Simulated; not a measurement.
# BaF6Cr, PBE +U: a self-consistent calculation at fixed positions

Program: an electronic-structure code (development build), plane waves with its own PAW datasets. The cell is strained, with displaced atoms. It was generated, and needn't be a real material.

## Input

Lengths are in Å, energies in eV and positions fractional. Keys for the starting density, mixing and convergence are left out.

```yaml
crystal:
  lattice:
    - [3.81386, 2.0589, 2.287945]
    - [-3.730953, 1.90141, 2.300297]
    - [-0.094937, -4.125272, 2.440805]
  atoms:
    - { symbol: Ba, position: [0.508771, 0.49801, 0.491319] }
    - { symbol: F, position: [0.251702, 0.883339, 0.250687] }
    - { symbol: F, position: [0.258465, 0.248632, 0.894881] }
    - { symbol: F, position: [0.897921, 0.262332, 0.241283] }
    - { symbol: F, position: [0.731086, 0.115471, 0.747437] }
    - { symbol: F, position: [0.09862, 0.747591, 0.729652] }
    - { symbol: F, position: [0.72146, 0.766326, 0.099507] }
    - { symbol: Cr, position: [0.980613, 0.008568, 0.979863], spin: 3, spin_axis: [-0.49013, 0.2236, 0.84248] }
kpoints:
  mp_grid: { grid: [4, 4, 4], shift: [0.0, 0.5, 0.5] }
magnetization:
  noncollinear: true
  spin_orbit: false
scf:
  occupations: { method: fermi_dirac }
hamiltonian:
  pseudopotentials: { kind: paw }
  xc: pbe
  hubbard:
    projectors: all-electron-ortho-atomic
    sites: [{ species: Cr, l: d, u: 7.24, j: 0.7 }]
basis:
  ecutwfc: 420
```

## Result

- Free energy: -14179.4267 eV per cell, -1772.4283 eV per atom (its zero depends on the PAW datasets)
- Energy extrapolated to zero smearing: -14179.4267 eV per cell
- Valence electrons: 66
- k-points at the start of the run: 64
- Spin: spinor wavefunctions
- Total spin moment of the cell: about (-1.0, 0.5, 1.7) μB

Electrons near each atom are the smooth valence density's integral over a sphere (radii in Å: Ba 1.40, F 0.96, Cr 1.40). The spheres may overlap, only waves up to 11 Å⁻¹ are summed, and the values aren't ionic charges. The spin moments are the program's own, under a smooth weight round each atom that overlaps its neighbours', so an atom can show some of a neighbour's spin and they needn't add up to the total.

| Atom | Electrons | Spin moment (x, y, z), μB |
|---|---|---|
| Ba 1 | 7.32 | 0.00, 0.00, 0.00 |
| F 2 | 6.71 | -0.04, 0.02, 0.07 |
| F 3 | 6.80 | -0.10, 0.04, 0.17 |
| F 4 | 6.75 | -0.08, 0.04, 0.14 |
| F 5 | 6.79 | -0.10, 0.04, 0.17 |
| F 6 | 6.72 | -0.06, 0.03, 0.11 |
| F 7 | 6.80 | -0.09, 0.04, 0.16 |
| Cr 8 | 15.89 | -0.88, 0.40, 1.51 |

Eigenvalues of the Hubbard occupation matrices (spin and orbital together):

- Cr 8 3d: 0.11 0.12 0.19 0.27 0.29 0.32 0.32 0.36 0.97 0.98

Long-wave Fourier components of the smooth valence density, as its integral over the cell times exp(-iG·r), in electrons:

| h k l | d, Å | Re | Im |
|---|---|---|---|
| 1 0 0 | 4.723 | 13.2 | 1.60 |
| 0 0 1 | 4.716 | 14.7 | 1.16 |
| 0 1 0 | 4.634 | 14.8 | -0.58 |
| 1 -1 0 | 3.770 | 10.4 | 1.96 |
| 1 0 -1 | 3.644 | 11.0 | 0.24 |
| 0 1 -1 | 3.515 | 11.4 | -2.92 |
| 0 1 1 | 3.129 | 16.3 | 0.08 |
| 1 0 1 | 3.097 | 13.3 | 2.70 |
| 1 -1 -1 | 2.995 | 12.5 | 2.30 |
| 1 1 0 | 2.982 | 14.3 | 0.54 |
| 1 -1 1 | 2.896 | 15.8 | 4.69 |
| 1 1 -1 | 2.749 | 14.3 | -0.73 |
| 2 0 0 | 2.361 | -6.04 | -0.44 |
| 0 0 2 | 2.358 | -6.62 | 0.40 |

This state isn't known to be the ground state.
